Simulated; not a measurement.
# Sb6Ir2, BLYP: a self-consistent calculation at fixed positions

Program: an electronic-structure code (development build), plane waves with its own PAW datasets. The cell is a known structure type with other elements put in, at an estimated volume. It was generated, and needn't be a real material.

## Input

Lengths are in Å, energies in eV and positions fractional. Keys for the starting density, mixing and convergence are left out.

```yaml
crystal:
  lattice:
    - [5.08147916, 0.0, 0.0]
    - [-2.54073958, 4.40069408, 0.0]
    - [0.0, 0.0, 7.73375232]
  atoms:
    - { symbol: Sb, position: [0.818, 0.182, 0.083] }
    - { symbol: Sb, position: [0.636, 0.818, 0.583] }
    - { symbol: Sb, position: [0.818, 0.636, 0.083] }
    - { symbol: Sb, position: [0.182, 0.818, 0.583] }
    - { symbol: Sb, position: [0.364, 0.182, 0.083] }
    - { symbol: Sb, position: [0.182, 0.364, 0.583] }
    - { symbol: Ir, position: [0.3333, 0.6667, 0.25] }
    - { symbol: Ir, position: [0.6666, 0.3333, 0.75] }
kpoints:
  mp_grid: { grid: [4, 4, 3], shift: [0.0, 0.0, 0.5] }
magnetization:
  spin_polarized: false
scf:
  occupations: { method: fermi_dirac }
  lower_state_search: "off"
hamiltonian:
  pseudopotentials: { kind: paw }
  xc: blyp
basis:
  ecutwfc: 420
```

## Result

- Free energy: -62907.5969 eV per cell, -7863.4496 eV per atom (its zero depends on the PAW datasets)
- Energy extrapolated to zero smearing: -62907.5561 eV per cell
- Valence electrons: 124
- k-points at the start of the run: 17
- Spin: not polarised

Electrons near each atom are the smooth valence density's integral over a sphere (radii in Å: Sb 1.40, Ir 1.40). The spheres may overlap, only waves up to 11 Å⁻¹ are summed, and the values aren't ionic charges.

| Atom | Electrons |
|---|---|
| Sb 1 | 13.85 |
| Sb 2 | 13.85 |
| Sb 3 | 13.86 |
| Sb 4 | 13.85 |
| Sb 5 | 13.85 |
| Sb 6 | 13.86 |
| Ir 7 | 16.02 |
| Ir 8 | 16.02 |

Long-wave Fourier components of the smooth valence density, as the integral over the cell of the density times exp(-iG·r), in electrons:

| h k l | d, Å | Re | Im |
|---|---|---|---|
| 0 1 0 | 4.401 | -9.20 | 0.00 |
| 1 0 0 | 4.401 | -9.21 | 0.00 |
| 1 -1 0 | 4.401 | -9.21 | 0.00 |
| 0 0 2 | 3.867 | 7.60 | -54.9 |
| 0 1 1 | 3.825 | 9.92 | -19.5 |
| 0 1 -1 | 3.825 | -9.92 | -19.5 |
| 1 0 1 | 3.825 | -9.91 | 19.5 |
| 1 0 -1 | 3.825 | 9.91 | 19.5 |
| 1 -1 1 | 3.825 | 9.91 | -19.5 |
| 1 -1 -1 | 3.825 | -9.91 | -19.5 |
| 0 1 2 | 2.905 | 11.2 | -2.51 |
| 0 1 -2 | 2.905 | 11.2 | 2.51 |
| 1 0 2 | 2.905 | 11.2 | -2.51 |
| 1 0 -2 | 2.905 | 11.2 | 2.51 |

This state isn't known to be the ground state.
